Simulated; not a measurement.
# O8Cu4Sr4, PBE: a self-consistent calculation at fixed positions

Program: an electronic-structure code (development build), plane waves with its own PAW datasets. The cell is strained, with displaced atoms. It was generated, and needn't be a real material.

## Input

Lengths are in Å, energies in eV and positions fractional. Keys for the starting density, mixing and convergence are left out.

```yaml
crystal:
  lattice:
    - [3.660133, 0.011769, 3.990611]
    - [1.794006, -8.360109, 0.00844]
    - [3.643953, 0.016262, -3.975731]
  atoms:
    - { symbol: O, position: [0.084322, 0.11268, 0.86542] }
    - { symbol: O, position: [0.612183, 0.107494, 0.34029] }
    - { symbol: O, position: [0.397603, 0.895588, 0.646136] }
    - { symbol: O, position: [0.894954, 0.878956, 0.157157] }
    - { symbol: O, position: [0.195346, 0.659771, 0.966688] }
    - { symbol: O, position: [0.721545, 0.646745, 0.463643] }
    - { symbol: O, position: [0.292743, 0.364013, 0.552428] }
    - { symbol: O, position: [0.785441, 0.371383, 0.042275] }
    - { symbol: Cu, position: [0.176016, 0.890039, 0.888098] }
    - { symbol: Cu, position: [0.660963, 0.879968, 0.403142] }
    - { symbol: Cu, position: [0.34649, 0.136601, 0.613311] }
    - { symbol: Cu, position: [0.852446, 0.132195, 0.091766] }
    - { symbol: Sr, position: [0.263155, 0.354768, 0.033423] }
    - { symbol: Sr, position: [0.781306, 0.360785, 0.540381] }
    - { symbol: Sr, position: [0.216591, 0.652107, 0.478832] }
    - { symbol: Sr, position: [0.719743, 0.640953, 0.974195] }
kpoints:
  mp_grid: { grid: [4, 2, 4], shift: [0.5, 0.0, 0.0] }
magnetization:
  spin_polarized: false
scf:
  occupations: { method: fermi_dirac }
  lower_state_search: "off"
hamiltonian:
  pseudopotentials: { kind: paw }
  xc: pbe
basis:
  ecutwfc: 420
```

## Result

- Free energy: -45223.2606 eV per cell, -2826.4538 eV per atom (its zero depends on the PAW datasets)
- Energy extrapolated to zero smearing: -45223.1953 eV per cell
- Valence electrons: 164
- k-points at the start of the run: 16
- Spin: not polarised

Electrons near each atom are the smooth valence density's integral over a sphere (radii in Å: O 0.95, Cu 1.40, Sr 1.40). The spheres may overlap, only waves up to 11 Å⁻¹ are summed, and the values aren't ionic charges.

| Atom | Electrons |
|---|---|
| O 1 | 5.68 |
| O 2 | 5.59 |
| O 3 | 5.64 |
| O 4 | 5.56 |
| O 5 | 5.61 |
| O 6 | 5.62 |
| O 7 | 5.64 |
| O 8 | 5.64 |
| Cu 9 | 19.16 |
| Cu 10 | 19.08 |
| Cu 11 | 18.80 |
| Cu 12 | 19.02 |
| Sr 13 | 8.09 |
| Sr 14 | 8.11 |
| Sr 15 | 8.11 |
| Sr 16 | 8.14 |

Long-wave Fourier components of the smooth valence density, as its integral over the cell times exp(-iG·r), in electrons:

| h k l | d, Å | Re | Im |
|---|---|---|---|
| 0 1 0 | 8.367 | 33.2 | -1.72 |
| 1 0 0 | 5.330 | 1.23 | -0.09 |
| 0 0 1 | 5.310 | 0.96 | 3.17 |
| 1 1 0 | 4.847 | -1.64 | -2.98 |
| 0 1 1 | 4.829 | 2.79 | -1.08 |
| 1 -1 0 | 4.210 | -0.29 | -0.85 |
| 0 1 -1 | 4.203 | -0.94 | -4.06 |
| 0 2 0 | 4.184 | -7.02 | 0.66 |
| 1 0 -1 | 3.983 | -4.86 | 0.64 |
| 1 1 -1 | 3.598 | 24.6 | -6.59 |
| 1 -1 -1 | 3.595 | -32.4 | 0.12 |
| 1 0 1 | 3.574 | 78.7 | -3.02 |
| 1 2 0 | 3.569 | 0.98 | -1.73 |
| 1 1 1 | 3.562 | 69.7 | -6.55 |

This state isn't known to be the ground state.
